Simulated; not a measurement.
# Ba4H4Br4, r2SCAN: a self-consistent calculation at fixed positions

Program: an electronic-structure code (development build), plane waves with its own PAW datasets. The cell is strained, with displaced atoms. It was generated, and needn't be a real material.

## Input

Lengths are in Å, energies in eV and positions fractional. Keys for the starting density, mixing and convergence are left out.

```yaml
crystal:
  lattice:
    - [9.199524, 0.000164, -0.000542]
    - [8.2e-05, 4.599712, -0.000149]
    - [-0.000441, -0.000243, 7.486383]
  atoms:
    - { symbol: Ba, position: [0.997673, 0.485599, 0.162004] }
    - { symbol: Ba, position: [0.514067, 0.545106, 0.166873] }
    - { symbol: Ba, position: [0.295496, 0.043045, 0.846608] }
    - { symbol: Ba, position: [0.779552, 0.989428, 0.813224] }
    - { symbol: H, position: [0.022249, 0.010369, 0.985166] }
    - { symbol: H, position: [0.497845, 0.962396, 0.97939] }
    - { symbol: H, position: [0.266118, 0.490685, 0.014288] }
    - { symbol: H, position: [0.752811, 0.548321, 0.05491] }
    - { symbol: Br, position: [0.982548, 0.432483, 0.668657] }
    - { symbol: Br, position: [0.488584, 0.566973, 0.684046] }
    - { symbol: Br, position: [0.229141, 0.962863, 0.350509] }
    - { symbol: Br, position: [0.746031, 0.995312, 0.346254] }
kpoints:
  mp_grid: { grid: [2, 4, 3], shift: [0.0, 0.5, 0.0] }
magnetization:
  spin_polarized: false
scf:
  occupations: { method: cold, width: 0.1152 }
  lower_state_search: "off"
hamiltonian:
  pseudopotentials: { kind: paw }
  xc: r2scan
basis:
  ecutwfc: 500
```

## Result

- Free energy: -35111.1973 eV per cell, -2925.9331 eV per atom (its zero depends on the PAW datasets)
- Energy extrapolated to zero smearing: -35111.1973 eV per cell
- Valence electrons: 72
- k-points at the start of the run: 12
- Spin: not polarised

Electrons near each atom are the smooth valence density's integral over a sphere (radii in Å: Ba 1.40, H 0.66, Br 1.40). The spheres may overlap, only waves up to 11 Å⁻¹ are summed, and the values aren't ionic charges.

| Atom | Electrons |
|---|---|
| Ba 1 | 7.33 |
| Ba 2 | 7.36 |
| Ba 3 | 7.40 |
| Ba 4 | 7.34 |
| H 5 | 0.66 |
| H 6 | 0.71 |
| H 7 | 0.67 |
| H 8 | 0.68 |
| Br 9 | 6.14 |
| Br 10 | 6.15 |
| Br 11 | 6.09 |
| Br 12 | 6.12 |

Long-wave Fourier components of the smooth valence density, as the integral over the cell of the density times exp(-iG·r), in electrons:

| h k l | d, Å | Re | Im |
|---|---|---|---|
| 1 0 0 | 9.200 | -0.21 | 1.17 |
| 0 0 1 | 7.486 | 7.39 | 0.93 |
| 1 0 -1 | 5.807 | -1.39 | 0.04 |
| 1 0 1 | 5.806 | -1.34 | -2.19 |
| 2 0 0 | 4.600 | 1.17 | 4.73 |
| 0 1 0 | 4.600 | 0.80 | 1.64 |
| 1 1 0 | 4.114 | -1.05 | -5.70 |
| 1 -1 0 | 4.114 | 0.88 | 4.96 |
| 2 0 -1 | 3.919 | 9.08 | 3.37 |
| 0 1 -1 | 3.919 | -4.26 | -4.17 |
| 0 1 1 | 3.919 | 0.86 | 3.63 |
| 2 0 1 | 3.919 | -4.97 | 0.54 |
| 0 0 2 | 3.743 | -13.5 | 0.36 |
| 1 1 -1 | 3.606 | -2.46 | 1.33 |

This state isn't known to be the ground state.
